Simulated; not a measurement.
# BiRbF6PrGeS4Li2, r2SCAN: a self-consistent calculation at fixed positions

Program: an electronic-structure code (development build), plane waves with its own PAW datasets. The cell is a stack of two films. It was generated, and needn't be a real material.

## Input

Lengths are in Å, energies in eV and positions fractional. Keys for the starting density, mixing and convergence are left out.

```yaml
crystal:
  lattice:
    - [6.149326, 0.035597, 0.030755]
    - [-2.583247, -5.339402, -0.044259]
    - [0.053324, 0.063292, 10.848004]
  atoms:
    - { symbol: Bi, position: [0.346113, 0.797083, 0.313859] }
    - { symbol: Rb, position: [0.000862, 0.141377, 0.086872] }
    - { symbol: F, position: [0.770021, 0.434444, 0.048098] }
    - { symbol: F, position: [0.569307, 0.208751, 0.327357] }
    - { symbol: F, position: [0.635458, 0.770927, 0.243145] }
    - { symbol: F, position: [0.213415, 0.868093, 0.146083] }
    - { symbol: F, position: [0.122546, 0.404041, 0.298864] }
    - { symbol: F, position: [0.045649, 0.856917, 0.394804] }
    - { symbol: Pr, position: [0.230016, 0.649636, 0.568693] }
    - { symbol: Ge, position: [0.938882, 0.936423, 0.801164] }
    - { symbol: S, position: [0.583756, 0.914373, 0.785482] }
    - { symbol: S, position: [0.928972, 0.558215, 0.815122] }
    - { symbol: S, position: [0.709134, 0.543402, 0.509245] }
    - { symbol: S, position: [0.160833, 0.123674, 0.640349] }
    - { symbol: Li, position: [0.27687, 0.571099, 0.922796] }
    - { symbol: Li, position: [0.601572, 0.286717, 0.686368] }
kpoints:
  mp_grid: { grid: [3, 4, 2], shift: [0.0, 0.5, 0.0] }
magnetization:
  spin_polarized: false
scf:
  occupations: { method: fermi_dirac }
  lower_state_search: standard
hamiltonian:
  pseudopotentials: { kind: paw }
  xc: r2scan
basis:
  ecutwfc: 500
```

## Result

- Free energy: -35836.8436 eV per cell, -2239.8027 eV per atom (its zero depends on the PAW datasets)
- Energy extrapolated to zero smearing: -35836.6073 eV per cell
- Valence electrons: 123
- k-points at the start of the run: 12
- Spin: not polarised

Electrons near each atom are the smooth valence density's integral over a sphere (radii in Å: Bi 1.40, Rb 1.40, F 0.96, Pr 1.40, Ge 1.40, S 1.32, Li 1.40). The spheres may overlap, only waves up to 11 Å⁻¹ are summed, and the values aren't ionic charges.

| Atom | Electrons |
|---|---|
| Bi 1 | 12.91 |
| Rb 2 | 7.47 |
| F 3 | 6.59 |
| F 4 | 6.64 |
| F 5 | 6.73 |
| F 6 | 6.69 |
| F 7 | 6.70 |
| F 8 | 6.67 |
| Pr 9 | 10.23 |
| Ge 10 | 13.27 |
| S 11 | 5.42 |
| S 12 | 5.30 |
| S 13 | 5.00 |
| S 14 | 5.33 |
| Li 15 | 2.41 |
| Li 16 | 2.91 |

Long-wave Fourier components of the smooth valence density, as its integral over the cell times exp(-iG·r), in electrons:

| h k l | d, Å | Re | Im |
|---|---|---|---|
| 0 0 1 | 10.847 | -8.96 | -11.9 |
| 1 0 0 | 5.520 | 14.8 | -8.66 |
| 0 0 2 | 5.423 | -23.1 | 7.85 |
| 0 1 0 | 5.324 | 8.57 | 22.5 |
| 1 -1 0 | 5.122 | -8.80 | -2.67 |
| 1 0 1 | 4.927 | -2.50 | 27.0 |
| 1 0 -1 | 4.912 | 20.7 | 1.25 |
| 0 1 -1 | 4.802 | 1.33 | -11.4 |
| 0 1 1 | 4.758 | 8.19 | -6.65 |
| 1 -1 1 | 4.659 | 8.21 | 17.8 |
| 1 -1 -1 | 4.606 | 4.35 | -13.5 |
| 1 0 2 | 3.876 | 0.42 | -0.62 |
| 1 0 -2 | 3.861 | 8.54 | 1.73 |
| 0 1 -2 | 3.822 | -9.50 | -14.1 |

This state isn't known to be the ground state.
